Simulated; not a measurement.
# TmRu2Ge2, PBE +U: a self-consistent calculation at fixed positions

Program: an electronic-structure code (development build), plane waves with its own PAW datasets. The cell is strained, with displaced atoms. It was generated, and needn't be a real material.

## Input

Lengths are in Å, energies in eV and positions fractional. Keys for the starting density, mixing and convergence are left out.

```yaml
crystal:
  lattice:
    - [0.046923, 4.108639, 0.040767]
    - [4.002764, 0.046923, 0.008199]
    - [2.015286, 2.030257, -4.735905]
  atoms:
    - { symbol: Tm, position: [0.990086, 0.002372, 0.00126], spin: 2.0 }
    - { symbol: Ru, position: [0.753203, 0.256289, 0.509179], spin: 2.0 }
    - { symbol: Ru, position: [0.246871, 0.743637, 0.499354], spin: 2.0 }
    - { symbol: Ge, position: [0.370374, 0.397611, 0.263306], spin: 0.0 }
    - { symbol: Ge, position: [0.626634, 0.635452, 0.742848], spin: 0.0 }
kpoints:
  mp_grid: { grid: [5, 5, 4], shift: [0.0, 0.0, 0.5] }
magnetization:
  spin_polarized: true
scf:
  occupations: { method: fermi_dirac, width: 0.0155 }
hamiltonian:
  pseudopotentials: { kind: paw }
  xc: pbe
  hubbard:
    projectors: all-electron-ortho-atomic
    sites: [{ species: Tm, l: f, u_eff: 2.15 }]
basis:
  ecutwfc: 420
```

## Result

- Free energy: -33260.0227 eV per cell, -6652.0045 eV per atom (its zero depends on the PAW datasets)
- Energy extrapolated to zero smearing: -33260.0198 eV per cell
- Valence electrons: 83
- k-points at the start of the run: 50
- Spin: collinear
- Total spin moment of the cell: about 1.5 μB

Electrons near each atom are the smooth valence density's integral over a sphere (radii in Å: Tm 1.40, Ru 1.40, Ge 1.40). The spheres may overlap, only waves up to 11 Å⁻¹ are summed, and the values aren't ionic charges. The spin moments are the program's own, from other spheres that don't overlap.

| Atom | Electrons | Spin moment, μB |
|---|---|---|
| Tm 1 | 20.92 | 1.49 |
| Ru 2 | 15.67 | 0.01 |
| Ru 3 | 15.73 | 0.01 |
| Ge 4 | 13.98 | 0.00 |
| Ge 5 | 13.94 | 0.00 |

Eigenvalues of the Hubbard occupation matrices (spin up; spin down):

- Tm 1 4f: 0.99 1.00 1.00 1.00 1.00 1.00 1.00; 0.01 0.53 0.99 0.99 1.00 1.00 1.00

Long-wave Fourier components of the smooth valence density, as its integral over the cell times exp(-iG·r), in electrons:

| h k l | d, Å | Re | Im |
|---|---|---|---|
| 0 0 1 | 4.760 | -8.29 | 0.58 |
| 1 0 0 | 3.799 | 3.03 | 0.96 |
| 1 0 1 | 3.744 | 1.79 | 1.14 |
| 0 1 0 | 3.694 | 0.88 | 1.38 |
| 0 1 1 | 3.684 | 5.65 | 1.22 |
| 1 1 1 | 2.900 | 15.5 | -1.05 |
| 1 -1 0 | 2.834 | 15.4 | 3.32 |
| 1 0 -1 | 2.535 | 27.6 | 1.38 |
| 1 1 0 | 2.495 | 30.2 | 0.64 |
| 0 1 -1 | 2.491 | 26.5 | -1.15 |
| 1 0 2 | 2.487 | 28.6 | 0.18 |
| 0 1 2 | 2.482 | 26.1 | -2.34 |
| 1 1 2 | 2.458 | 26.8 | -0.05 |
| 1 -1 -1 | 2.447 | 27.1 | 1.28 |

This state isn't known to be the ground state. An open f shell has many self-consistent states, and a run often ends in a higher one.
